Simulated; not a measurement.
# Sr2Cu3Cl2O4, r2SCAN: a self-consistent calculation at fixed positions

Program: an electronic-structure code (development build), plane waves with its own PAW datasets. The cell is strained, with displaced atoms. It was generated, and needn't be a real material.

## Input

Lengths are in Å, energies in eV and positions fractional. Keys for the starting density, mixing and convergence are left out.

```yaml
crystal:
  lattice:
    - [-0.045814, 5.497136, 0.093366]
    - [5.543251, -0.045814, 0.086762]
    - [2.648716, 2.618048, -6.162099]
  atoms:
    - { symbol: Sr, position: [0.369478, 0.386596, 0.263875] }
    - { symbol: Sr, position: [0.667243, 0.669922, 0.743143] }
    - { symbol: Cu, position: [0.496625, 0.03546, 0.010071] }
    - { symbol: Cu, position: [0.96579, 0.504194, 0.005506] }
    - { symbol: Cu, position: [0.963303, 0.990541, 0.007309] }
    - { symbol: Cl, position: [0.760075, 0.267774, 0.525944] }
    - { symbol: Cl, position: [0.239148, 0.714709, 0.505333] }
    - { symbol: O, position: [0.284733, 0.245322, 0.989331] }
    - { symbol: O, position: [0.232057, 0.746014, 0.003589] }
    - { symbol: O, position: [0.728038, 0.722004, 0.024383] }
    - { symbol: O, position: [0.758792, 0.258373, 0.974991] }
kpoints:
  mp_grid: { grid: [4, 4, 3], shift: [0.5, 0.5, 0.0] }
magnetization:
  spin_polarized: false
scf:
  occupations: { method: fermi_dirac, width: 0.1084 }
  lower_state_search: "off"
hamiltonian:
  pseudopotentials: { kind: paw }
  xc: r2scan
basis:
  ecutwfc: 500
```

## Result

- Free energy: -31451.7337 eV per cell, -2859.2485 eV per atom (its zero depends on the PAW datasets)
- Energy extrapolated to zero smearing: -31451.6506 eV per cell
- Valence electrons: 115
- k-points at the start of the run: 24
- Spin: not polarised

Electrons near each atom are the smooth valence density's integral over a sphere (radii in Å: Sr 1.40, Cu 1.40, Cl 1.28, O 0.95). The spheres may overlap, only waves up to 11 Å⁻¹ are summed, and the values aren't ionic charges.

| Atom | Electrons |
|---|---|
| Sr 1 | 8.09 |
| Sr 2 | 8.13 |
| Cu 3 | 19.77 |
| Cu 4 | 19.26 |
| Cu 5 | 18.99 |
| Cl 6 | 6.24 |
| Cl 7 | 6.25 |
| O 8 | 5.74 |
| O 9 | 5.65 |
| O 10 | 5.81 |
| O 11 | 5.80 |

Long-wave Fourier components of the smooth valence density, as the integral over the cell of the density times exp(-iG·r), in electrons:

| h k l | d, Å | Re | Im |
|---|---|---|---|
| 0 0 1 | 6.247 | 62.4 | -1.02 |
| 0 1 0 | 5.126 | 4.41 | -0.84 |
| 1 0 0 | 5.095 | 7.38 | 8.16 |
| 0 1 1 | 5.006 | 9.53 | -1.46 |
| 1 0 1 | 4.966 | 3.35 | 8.44 |
| 1 -1 0 | 3.936 | -12.9 | -5.62 |
| 1 1 1 | 3.868 | -13.5 | 2.90 |
| 0 1 -1 | 3.382 | 21.2 | -2.26 |
| 1 0 -1 | 3.376 | 21.9 | 5.72 |
| 1 1 0 | 3.360 | -9.45 | 5.27 |
| 1 -1 -1 | 3.333 | -7.37 | -5.88 |
| 1 -1 1 | 3.327 | -6.82 | -8.00 |
| 0 1 2 | 3.279 | 21.7 | -5.27 |
| 1 0 2 | 3.265 | 22.8 | 4.24 |

This state isn't known to be the ground state.
